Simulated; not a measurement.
# NiBr2, PBE with spin-orbit coupling: a self-consistent calculation at fixed positions

Program: an electronic-structure code (development build), plane waves with its own PAW datasets. The cell is a known structure type with other elements put in, then strained and with its atoms displaced. It was generated, and needn't be a real material.

## Input

Lengths are in Å, energies in eV and positions fractional. Keys for the starting density, mixing and convergence are left out.

```yaml
crystal:
  lattice:
    - [3.915015, -0.054944, 0.046728]
    - [-2.00509, 3.344244, -0.041022]
    - [0.106145, -2.243652, 6.168128]
  atoms:
    - { symbol: Ni, position: [0.928564, 0.956887, 0.008929] }
    - { symbol: Br, position: [0.221706, 0.444968, 0.75518] }
    - { symbol: Br, position: [0.694355, 0.493026, 0.275822] }
kpoints:
  mp_grid: { grid: [6, 6, 3], shift: [0.0, 0.0, 0.0] }
magnetization:
  noncollinear: true
  spin_orbit: true
scf:
  occupations: { method: fermi_dirac, width: 0.0278 }
hamiltonian:
  pseudopotentials: { kind: paw_fr }
  xc: pbe
basis:
  ecutwfc: 420
```

## Result

- Free energy: -11407.1401 eV per cell, -3802.3800 eV per atom (its zero depends on the PAW datasets)
- Energy extrapolated to zero smearing: -11407.1289 eV per cell
- Valence electrons: 32
- k-points at the start of the run: 56
- Spin: spinor wavefunctions, with every site's spin moment under 0.01 μB

Electrons near each atom are the smooth valence density's integral over a sphere (radii in Å: Ni 1.38, Br 1.40). The spheres may overlap, only waves up to 11 Å⁻¹ are summed, and the values aren't ionic charges.

| Atom | Electrons |
|---|---|
| Ni 1 | 16.96 |
| Br 2 | 5.96 |
| Br 3 | 5.94 |

Long-wave Fourier components of the smooth valence density, as the integral over the cell of the density times exp(-iG·r), in electrons:

| h k l | d, Å | Re | Im |
|---|---|---|---|
| 0 0 1 | 6.155 | 15.8 | -0.87 |
| 1 -1 0 | 3.340 | 15.5 | 2.61 |
| 1 0 0 | 3.285 | 12.1 | 5.95 |
| 0 1 -1 | 3.269 | 12.7 | 4.34 |
| 1 -1 1 | 3.228 | 7.57 | 1.89 |
| 1 0 -1 | 3.117 | 6.45 | 4.56 |
| 0 1 0 | 3.111 | 7.40 | 2.53 |
| 0 0 2 | 3.077 | 7.85 | -0.39 |
| 1 0 1 | 2.720 | 16.4 | 5.70 |
| 1 -1 -1 | 2.711 | 16.7 | 3.70 |
| 0 1 -2 | 2.706 | 16.1 | 6.51 |
| 1 -1 2 | 2.539 | 11.9 | 0.89 |
| 0 1 1 | 2.455 | 12.6 | 2.67 |
| 1 0 -2 | 2.454 | 10.9 | 6.78 |

A later search on this cell and these settings reached a state 206 meV per atom lower, so the state above isn't the ground state.
